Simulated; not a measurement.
# H4PtNa2NBiCa3, PBEsol: a self-consistent calculation at fixed positions

Program: an electronic-structure code (development build), plane waves with its own PAW datasets. The cell is a stack of two films. It was generated, and needn't be a real material.

## Input

Lengths are in Å, energies in eV and positions fractional. Keys for the starting density, mixing and convergence are left out.

```yaml
crystal:
  lattice:
    - [4.867775, -0.00986, -0.024929]
    - [-0.216176, -4.844921, -0.034684]
    - [-0.044774, 0.064513, 8.889417]
  atoms:
    - { symbol: H, position: [0.60064, 0.800945, 0.091173] }
    - { symbol: H, position: [0.883388, 0.513323, 0.334184] }
    - { symbol: H, position: [0.101244, 0.30515, 0.15209] }
    - { symbol: H, position: [0.314284, 0.091487, 0.331794] }
    - { symbol: Pt, position: [0.103486, 0.31943, 0.336131] }
    - { symbol: Na, position: [0.616758, 0.304771, 0.126802] }
    - { symbol: Na, position: [0.106489, 0.808204, 0.121987] }
    - { symbol: "N", position: [0.632004, 0.640116, 0.59308] }
    - { symbol: Bi, position: [0.150358, 0.138119, 0.85195] }
    - { symbol: Ca, position: [0.141657, 0.638833, 0.58976] }
    - { symbol: Ca, position: [0.633024, 0.632724, 0.853445] }
    - { symbol: Ca, position: [0.642885, 0.128407, 0.594689] }
kpoints:
  mp_grid: { grid: [4, 4, 2], shift: [0.5, 0.0, 0.0] }
magnetization:
  spin_polarized: false
scf:
  occupations: { method: gaussian, width: 0.0313 }
  lower_state_search: "off"
hamiltonian:
  pseudopotentials: { kind: paw }
  xc: pbesol
basis:
  ecutwfc: 420
```

## Result

- Free energy: -33403.4888 eV per cell, -2783.6241 eV per atom (its zero depends on the PAW datasets)
- Energy extrapolated to zero smearing: -33403.4876 eV per cell
- Valence electrons: 90
- k-points at the start of the run: 16
- Spin: not polarised

Electrons near each atom are the smooth valence density's integral over a sphere (radii in Å: H 0.66, Pt 1.40, Na 1.40, N 1.02, Bi 1.40, Ca 1.40). The spheres may overlap, only waves up to 11 Å⁻¹ are summed, and the values aren't ionic charges.

| Atom | Electrons |
|---|---|
| H 1 | 0.61 |
| H 2 | 0.84 |
| H 3 | 0.66 |
| H 4 | 0.77 |
| Pt 5 | 17.52 |
| Na 6 | 8.31 |
| Na 7 | 8.34 |
| N 8 | 4.65 |
| Bi 9 | 12.99 |
| Ca 10 | 8.61 |
| Ca 11 | 8.58 |
| Ca 12 | 8.53 |

Long-wave Fourier components of the smooth valence density, as its integral over the cell times exp(-iG·r), in electrons:

| h k l | d, Å | Re | Im |
|---|---|---|---|
| 0 0 1 | 8.888 | -1.80 | 1.48 |
| 1 0 0 | 4.863 | 10.8 | -8.96 |
| 0 1 0 | 4.845 | -6.41 | -12.9 |
| 0 0 2 | 4.444 | -5.00 | -2.61 |
| 1 0 -1 | 4.286 | 3.80 | 10.6 |
| 0 1 -1 | 4.280 | 17.9 | -3.46 |
| 1 0 1 | 4.247 | -8.84 | -10.3 |
| 0 1 1 | 4.228 | -4.13 | 7.85 |
| 1 -1 0 | 3.508 | 4.82 | -0.81 |
| 1 1 0 | 3.361 | -2.31 | -6.96 |
| 0 1 -2 | 3.299 | -13.5 | 9.66 |
| 1 0 -2 | 3.298 | -18.0 | -6.56 |
| 1 -1 1 | 3.266 | 12.3 | -5.97 |
| 1 0 2 | 3.263 | 6.11 | 16.8 |

This state isn't known to be the ground state.
